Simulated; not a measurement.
# Sr2InTaO6, a composed functional: a self-consistent calculation at fixed positions

Program: an electronic-structure code (development build), plane waves with its own PAW datasets. The cell matches entry 1544360 of the Crystallography Open Database, at 0.964 times its volume per atom.

## Input

Lengths are in Å, energies in eV and positions fractional. Keys for the starting density, mixing and convergence are left out.

```yaml
crystal:
  lattice:
    - [-2.85986045, 2.8533298, 4.02933047]
    - [2.84719435, -2.8533298, 4.02933047]
    - [2.85986045, 2.8533298, -4.02933047]
  atoms:
    - { symbol: Sr, position: [0.249, 0.751, 0.502] }
    - { symbol: Sr, position: [0.751, 0.249, 0.498] }
    - { symbol: In, position: [0.0, 0.0, 0.0] }
    - { symbol: Ta, position: [0.5, 0.5, 0.0] }
    - { symbol: O, position: [0.251, 0.288, 0.037] }
    - { symbol: O, position: [0.749, 0.712, 0.963] }
    - { symbol: O, position: [0.2023, 0.2323, 0.502] }
    - { symbol: O, position: [0.2697, 0.7677, 0.97] }
    - { symbol: O, position: [0.7977, 0.7677, 0.498] }
    - { symbol: O, position: [0.7303, 0.2323, 0.03] }
kpoints:
  mp_grid: { grid: [4, 4, 5], shift: [0.0, 0.5, 0.5] }
magnetization:
  spin_polarized: false
scf:
  occupations: { method: fermi_dirac }
  lower_state_search: "off"
hamiltonian:
  pseudopotentials: { kind: paw }
  xc:
    exchange: { pbe: { weight: 1.0, kappa: 1.06, mu: 0.2465 } }
    correlation: lda
basis:
  ecutwfc: 420
```

## Result

- Free energy: -26437.5801 eV per cell, -2643.7580 eV per atom (its zero depends on the PAW datasets)
- Energy extrapolated to zero smearing: -26437.5801 eV per cell
- Valence electrons: 82
- k-points at the start of the run: 40
- Spin: not polarised

Electrons near each atom are the smooth valence density's integral over a sphere (radii in Å: Sr 1.40, In 1.40, Ta 1.40, O 0.95). The spheres may overlap, only waves up to 11 Å⁻¹ are summed, and the values aren't ionic charges.

| Atom | Electrons |
|---|---|
| Sr 1 | 8.05 |
| Sr 2 | 8.05 |
| In 3 | 12.20 |
| Ta 4 | 11.64 |
| O 5 | 5.82 |
| O 6 | 5.82 |
| O 7 | 5.81 |
| O 8 | 5.81 |
| O 9 | 5.81 |
| O 10 | 5.81 |

Long-wave Fourier components of the smooth valence density, as the integral over the cell of the density times exp(-iG·r), in electrons:

| h k l | d, Å | Re | Im |
|---|---|---|---|
| 1 0 -1 | 4.661 | -3.90 | 0.00 |
| 0 1 -1 | 4.657 | 2.62 | 0.00 |
| 1 0 0 | 4.657 | 2.62 | 0.00 |
| 0 1 0 | 4.654 | 0.62 | 0.00 |
| 0 0 1 | 4.035 | 15.3 | 0.00 |
| 1 -1 0 | 4.035 | 15.3 | 0.00 |
| 1 1 -1 | 4.029 | 13.9 | 0.00 |
| 1 -1 -1 | 2.853 | 12.5 | 0.00 |
| 1 -1 1 | 2.853 | 13.4 | 0.00 |
| 1 1 -2 | 2.853 | 12.6 | 0.00 |
| 2 0 -1 | 2.853 | 12.6 | 0.00 |
| 0 2 -1 | 2.850 | 13.9 | 0.00 |
| 1 1 0 | 2.850 | 13.9 | 0.00 |
| 1 0 -2 | 2.434 | 3.78 | 0.00 |

This state isn't known to be the ground state.
